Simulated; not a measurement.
# S2, a composed functional: a self-consistent calculation at fixed positions

Program: an electronic-structure code (development build), plane waves with its own PAW datasets. The system is an isolated atom, molecule or cluster in a periodic box.

## Input

Lengths are in Å, energies in eV and positions fractional. Keys for the starting density, mixing and convergence are left out.

```yaml
crystal:
  lattice:
    - [12.60346, 0.0, 0.0]
    - [0.0, 10.493942, 0.0]
    - [0.0, 0.0, 10.674553]
  atoms:
    - { symbol: S, position: [0.414604, 0.637321, 0.244021] }
    - { symbol: S, position: [0.303753, 0.733695, 0.131608] }
kpoints:
  mp_grid: { grid: [1, 1, 1], shift: [0.0, 0.0, 0.0] }
magnetization:
  spin_polarized: false
scf:
  occupations: { method: fermi_dirac, width: 0.0419 }
  lower_state_search: "off"
hamiltonian:
  pseudopotentials: { kind: paw }
  xc: { exchange: r2scan, correlation: pbesol }
basis:
  ecutwfc: 500
```

## Result

- Free energy: -1814.4967 eV per cell, -907.2484 eV per atom (its zero depends on the PAW datasets)
- Energy extrapolated to zero smearing: -1814.4387 eV per cell
- Valence electrons: 12
- k-points at the start of the run: 1
- Spin: not polarised

Electrons near each atom are the smooth valence density's integral over a sphere (radii in Å: S 1.32). The spheres may overlap, only waves up to 11 Å⁻¹ are summed, and the values aren't ionic charges.

| Atom | Electrons |
|---|---|
| S 1 | 5.06 |
| S 2 | 5.06 |

Long-wave Fourier components of the smooth valence density, as its integral over the cell times exp(-iG·r), in electrons:

| h k l | d, Å | Re | Im |
|---|---|---|---|
| 1 0 0 | 12.604 | -6.80 | -8.31 |
| 0 0 1 | 10.675 | 4.00 | -9.71 |
| 0 1 0 | 10.494 | -4.20 | 9.79 |
| 1 0 1 | 8.146 | -7.83 | 2.38 |
| 1 0 -1 | 8.146 | 5.03 | -9.33 |
| 1 1 0 | 8.065 | 10.1 | -2.93 |
| 1 -1 0 | 8.065 | -3.92 | 7.53 |
| 0 1 1 | 7.483 | 7.24 | 7.40 |
| 0 1 -1 | 7.483 | -8.29 | -0.12 |
| 1 1 1 | 6.435 | 1.00 | -9.05 |
| 1 1 -1 | 6.435 | 5.85 | 7.36 |
| 1 -1 1 | 6.435 | 3.49 | 4.14 |
| 1 -1 -1 | 6.435 | -9.39 | -0.84 |
| 2 0 0 | 6.302 | -1.50 | 7.42 |

This state isn't known to be the ground state.
